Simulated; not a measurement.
# RbClO4, PBE: a self-consistent calculation at fixed positions

Program: an electronic-structure code (development build), plane waves with its own PAW datasets. The cell is strained, with displaced atoms. It was generated, and needn't be a real material.

## Input

Lengths are in Å, energies in eV and positions fractional. Keys for the starting density, mixing and convergence are left out.

```yaml
crystal:
  lattice:
    - [0.041142, 3.825398, 3.91903]
    - [3.819251, 0.054599, 3.905574]
    - [3.833758, 3.826449, 0.040092]
  atoms:
    - { symbol: Rb, position: [0.51846, 0.495422, 0.4981] }
    - { symbol: Cl, position: [0.968676, 0.993092, 0.028534] }
    - { symbol: O, position: [0.128834, 0.121045, 0.14074] }
    - { symbol: O, position: [0.610418, 0.113922, 0.124213] }
    - { symbol: O, position: [0.157762, 0.126272, 0.594257] }
    - { symbol: O, position: [0.142564, 0.595886, 0.121402] }
kpoints:
  mp_grid: { grid: [4, 4, 4], shift: [0.5, 0.0, 0.0] }
magnetization:
  spin_polarized: false
scf:
  occupations: { method: fermi_dirac, width: 0.0132 }
  lower_state_search: "off"
hamiltonian:
  pseudopotentials: { kind: paw }
  xc: pbe
basis:
  ecutwfc: 420
```

## Result

- Free energy: -6605.8346 eV per cell, -1100.9724 eV per atom (its zero depends on the PAW datasets)
- Energy extrapolated to zero smearing: -6605.8342 eV per cell
- Valence electrons: 40
- k-points at the start of the run: 32
- Spin: not polarised

Electrons near each atom are the smooth valence density's integral over a sphere (radii in Å: Rb 1.40, Cl 1.28, O 0.95). The spheres may overlap, only waves up to 11 Å⁻¹ are summed, and the values aren't ionic charges.

| Atom | Electrons |
|---|---|
| Rb 1 | 7.45 |
| Cl 2 | 7.10 |
| O 3 | 5.41 |
| O 4 | 5.61 |
| O 5 | 5.34 |
| O 6 | 5.44 |

Long-wave Fourier components of the smooth valence density, as its integral over the cell times exp(-iG·r), in electrons:

| h k l | d, Å | Re | Im |
|---|---|---|---|
| 1 1 1 | 4.477 | 4.69 | 9.33 |
| 0 0 1 | 4.415 | 4.89 | -9.22 |
| 1 0 0 | 4.412 | 4.35 | -7.39 |
| 0 1 0 | 4.392 | 5.64 | -7.73 |
| 1 1 0 | 3.892 | 7.35 | 0.42 |
| 0 1 1 | 3.806 | 7.56 | -0.36 |
| 1 0 1 | 3.798 | 8.04 | -0.49 |
| 2 1 1 | 2.737 | 5.98 | -1.53 |
| 1 2 1 | 2.730 | 6.13 | 0.10 |
| 1 0 -1 | 2.712 | 6.07 | 1.55 |
| 1 1 2 | 2.708 | 6.07 | 0.72 |
| 0 1 -1 | 2.700 | 6.03 | 1.56 |
| 1 -1 0 | 2.669 | 5.82 | 0.03 |
| 2 2 1 | 2.353 | -7.40 | 4.59 |

This state isn't known to be the ground state.
